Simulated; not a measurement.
# Al2I4Te2, Hartree-Fock: a self-consistent calculation at fixed positions

Program: an electronic-structure code (development build), plane waves with its own PAW datasets. The cell is a known structure type with other elements put in, at an estimated volume. It was generated, and needn't be a real material.

## Input

Lengths are in Å, energies in eV and positions fractional. Keys for the starting density, mixing and convergence are left out.

```yaml
crystal:
  lattice:
    - [0.0, 4.163147, 0.0]
    - [8.247511, -2.081574, 0.0]
    - [2.128962, 0.0, -7.760873]
  atoms:
    - { symbol: Al, position: [0.00031, 0.00062, 0.7074] }
    - { symbol: Al, position: [0.99969, 0.99938, 0.2926] }
    - { symbol: I, position: [0.12782, 0.25564, 0.9322] }
    - { symbol: I, position: [0.87218, 0.74436, 0.0678] }
    - { symbol: I, position: [0.15473, 0.30946, 0.4143] }
    - { symbol: I, position: [0.84527, 0.69054, 0.5857] }
    - { symbol: Te, position: [0.4977, 0.9954, 0.707] }
    - { symbol: Te, position: [0.5023, 0.0046, 0.293] }
kpoints:
  mp_grid: { grid: [3, 1, 2], shift: [0, 0, 0] }
magnetization:
  spin_polarized: false
scf:
  occupations: { method: fermi_dirac }
hamiltonian:
  pseudopotentials: { kind: paw }
  xc: hf
basis:
  ecutwfc: 420
```

## Result

The hybrid ran on the mesh above. Its free energy and density were then corrected to a 5×3×3 mesh, by adding the change that a PBE run showed between the two meshes.

- Free energy: -44681.2667 eV per cell, -5585.1583 eV per atom (its zero depends on the PAW datasets)
- Valence electrons: 106
- k-points at the start of the run: 4
- Spin: not polarised

Electrons near each atom are the smooth valence density's integral over a sphere (radii in Å: Al 1.40, I 1.40, Te 1.40). The spheres may overlap, only waves up to 11 Å⁻¹ are summed, and the values aren't ionic charges.

| Atom | Electrons |
|---|---|
| Al 1 | 2.93 |
| Al 2 | 2.93 |
| I 3 | 15.09 |
| I 4 | 15.09 |
| I 5 | 15.11 |
| I 6 | 15.11 |
| Te 7 | 14.61 |
| Te 8 | 14.61 |

Long-wave Fourier components of the smooth valence density, as its integral over the cell times exp(-iG·r), in electrons:

| h k l | d, Å | Re | Im |
|---|---|---|---|
| 0 1 0 | 7.954 | 20.9 | 0.00 |
| 0 0 1 | 7.761 | -7.24 | 0.00 |
| 0 1 1 | 6.477 | -2.76 | 0.00 |
| 0 1 -1 | 4.940 | 2.57 | 0.00 |
| 1 0 0 | 4.027 | 10.3 | 0.00 |
| 1 -1 0 | 4.027 | 10.3 | 0.00 |
| 0 2 1 | 3.994 | -6.87 | 0.00 |
| 0 2 0 | 3.977 | -18.4 | 0.00 |
| 0 1 2 | 3.920 | 12.9 | 0.00 |
| 0 0 2 | 3.880 | 6.60 | 0.00 |
| 1 0 1 | 3.677 | 6.40 | 0.00 |
| 1 -1 -1 | 3.677 | 6.39 | 0.00 |
| 1 -1 1 | 3.481 | 11.3 | 0.00 |
| 1 0 -1 | 3.481 | 11.3 | 0.00 |

This state isn't known to be the ground state.
